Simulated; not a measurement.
# SbNi2Li3O6, PBE: a self-consistent calculation at fixed positions

Program: an electronic-structure code (development build), plane waves with its own PAW datasets. The cell is strained, with displaced atoms. It was generated, and needn't be a real material.

## Input

Lengths are in Å, energies in eV and positions fractional. Keys for the starting density, mixing and convergence are left out.

```yaml
crystal:
  lattice:
    - [2.668985, 4.647796, -0.045789]
    - [2.602677, -4.609474, -0.015006]
    - [1.825016, 0.029522, -5.080847]
  atoms:
    - { symbol: Sb, position: [0.027569, 0.012119, 0.036192] }
    - { symbol: Ni, position: [0.368609, 0.65325, 0.997255] }
    - { symbol: Ni, position: [0.646512, 0.312593, 0.021592] }
    - { symbol: Li, position: [0.188421, 0.826327, 0.483704] }
    - { symbol: Li, position: [0.859206, 0.180217, 0.520493] }
    - { symbol: Li, position: [0.521137, 0.54084, 0.475497] }
    - { symbol: O, position: [0.723452, 0.761751, 0.773198] }
    - { symbol: O, position: [0.250705, 0.250033, 0.233535] }
    - { symbol: O, position: [0.364519, 0.043759, 0.751727] }
    - { symbol: O, position: [0.842875, 0.602172, 0.28244] }
    - { symbol: O, position: [0.630641, 0.962655, 0.202972] }
    - { symbol: O, position: [0.055183, 0.359608, 0.740384] }
kpoints:
  mp_grid: { grid: [4, 4, 4], shift: [0.0, 0.0, 0.0] }
magnetization:
  spin_polarized: false
scf:
  occupations: { method: tetrahedron }
  lower_state_search: "off"
hamiltonian:
  pseudopotentials: { kind: paw }
  xc: pbe
basis:
  ecutwfc: 420
```

## Result

- Free energy: -22180.8654 eV per cell, -1848.4055 eV per atom (its zero depends on the PAW datasets)
- Valence electrons: 96
- k-points at the start of the run: 36
- Spin: not polarised

Electrons near each atom are the smooth valence density's integral over a sphere (radii in Å: Sb 1.40, Ni 1.38, Li 1.40, O 0.95). The spheres may overlap, only waves up to 11 Å⁻¹ are summed, and the values aren't ionic charges.

| Atom | Electrons |
|---|---|
| Sb 1 | 13.82 |
| Ni 2 | 17.84 |
| Ni 3 | 17.60 |
| Li 4 | 2.93 |
| Li 5 | 3.46 |
| Li 6 | 3.82 |
| O 7 | 5.61 |
| O 8 | 5.78 |
| O 9 | 5.58 |
| O 10 | 5.70 |
| O 11 | 5.70 |
| O 12 | 5.60 |

Long-wave Fourier components of the smooth valence density, as its integral over the cell times exp(-iG·r), in electrons:

| h k l | d, Å | Re | Im |
|---|---|---|---|
| 0 0 1 | 5.059 | 37.9 | -4.39 |
| 1 -1 0 | 4.628 | 3.99 | 2.01 |
| 1 0 0 | 4.379 | -8.97 | 1.49 |
| 0 1 0 | 4.338 | -0.94 | -3.03 |
| 1 0 1 | 3.983 | -6.83 | -0.07 |
| 0 1 1 | 3.936 | -3.65 | -2.58 |
| 1 -1 1 | 3.426 | -4.87 | -1.07 |
| 1 -1 -1 | 3.404 | 4.27 | 5.71 |
| 1 0 -1 | 2.894 | -14.5 | -0.73 |
| 0 1 -1 | 2.889 | 0.01 | -2.26 |
| 2 -1 0 | 2.631 | 25.1 | -4.38 |
| 1 1 1 | 2.607 | 31.2 | -1.26 |
| 1 -2 0 | 2.604 | 21.6 | -7.14 |
| 1 0 2 | 2.564 | -7.89 | -2.41 |

This state isn't known to be the ground state.
